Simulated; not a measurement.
# Sn2Ti2Pt2Nb3NIn, a composed functional +U: a self-consistent calculation at fixed positions

Program: an electronic-structure code (development build), plane waves with its own PAW datasets. The cell is a stack of two films. It was generated, and needn't be a real material.

## Input

Lengths are in Å, energies in eV and positions fractional. Keys for the starting density, mixing and convergence are left out.

```yaml
crystal:
  lattice:
    - [4.476552, -0.119056, -0.039807]
    - [0.119056, -4.448654, -0.048708]
    - [-0.100289, 0.122715, 10.775606]
  atoms:
    - { symbol: Sn, position: [0.121902, 0.527148, 0.197472] }
    - { symbol: Sn, position: [0.617839, 0.070927, 0.490878] }
    - { symbol: Ti, position: [0.638417, 0.036259, 0.215873] }
    - { symbol: Ti, position: [0.112319, 0.588757, 0.472375] }
    - { symbol: Pt, position: [0.637285, 0.590865, 0.067248] }
    - { symbol: Pt, position: [0.092512, 0.031124, 0.349935] }
    - { symbol: Nb, position: [0.303258, 0.924694, 0.682327] }
    - { symbol: Nb, position: [0.377512, 0.36899, 0.881256] }
    - { symbol: Nb, position: [0.855347, 0.8527, 0.908539] }
    - { symbol: "N", position: [0.338545, 0.89255, 0.895128] }
    - { symbol: In, position: [0.840395, 0.428855, 0.681569] }
kpoints:
  mp_grid: { grid: [4, 4, 2], shift: [0.5, 0.5, 0.0] }
magnetization:
  spin_polarized: false
scf:
  occupations: { method: fermi_dirac, width: 0.025 }
  lower_state_search: "off"
hamiltonian:
  pseudopotentials: { kind: paw }
  xc: { exchange: r2scan, correlation: pbe }
  hubbard:
    projectors: all-electron-ortho-atomic
    sites: [{ species: Ti, l: d, u_eff: 6.48 }]
basis:
  ecutwfc: 500
```

## Result

- Free energy: -61830.5258 eV per cell, -5620.9569 eV per atom (its zero depends on the PAW datasets)
- Energy extrapolated to zero smearing: -61830.5180 eV per cell
- Valence electrons: 145
- k-points at the start of the run: 16
- Spin: not polarised

Electrons near each atom are the smooth valence density's integral over a sphere (radii in Å: Sn 1.40, Ti 1.40, Pt 1.40, Nb 1.40, N 1.02, In 1.40). The spheres may overlap, only waves up to 11 Å⁻¹ are summed, and the values aren't ionic charges.

| Atom | Electrons |
|---|---|
| Sn 1 | 12.43 |
| Sn 2 | 12.55 |
| Ti 3 | 10.76 |
| Ti 4 | 10.87 |
| Pt 5 | 17.47 |
| Pt 6 | 17.43 |
| Nb 7 | 11.27 |
| Nb 8 | 11.35 |
| Nb 9 | 11.38 |
| N 10 | 4.92 |
| In 11 | 11.65 |

Eigenvalues of the Hubbard occupation matrices (for one spin):

- Ti 3 3d: 0.07 0.09 0.10 0.13 0.85
- Ti 4 3d: 0.05 0.08 0.13 0.15 0.88

Long-wave Fourier components of the smooth valence density, as its integral over the cell times exp(-iG·r), in electrons:

| h k l | d, Å | Re | Im |
|---|---|---|---|
| 0 0 1 | 10.772 | 0.73 | -7.14 |
| 0 0 2 | 5.386 | 0.33 | 4.79 |
| 1 0 0 | 4.471 | 2.57 | 0.60 |
| 0 1 0 | 4.443 | 4.21 | 8.15 |
| 1 0 -1 | 4.155 | -16.0 | 19.2 |
| 0 1 -1 | 4.139 | -19.0 | 15.5 |
| 1 0 1 | 4.105 | -15.1 | 2.11 |
| 0 1 1 | 4.077 | -18.6 | 7.23 |
| 0 0 3 | 3.591 | -4.90 | 3.16 |
| 1 0 -2 | 3.470 | -26.1 | -0.07 |
| 0 1 -2 | 3.464 | -10.3 | -14.0 |
| 1 0 2 | 3.411 | 5.43 | 20.7 |
| 0 1 2 | 3.392 | -1.80 | 30.5 |
| 1 1 0 | 3.239 | -5.98 | 4.99 |

A later search on this cell and these settings reached a state 3.1 meV per atom lower, so the state above isn't the ground state.
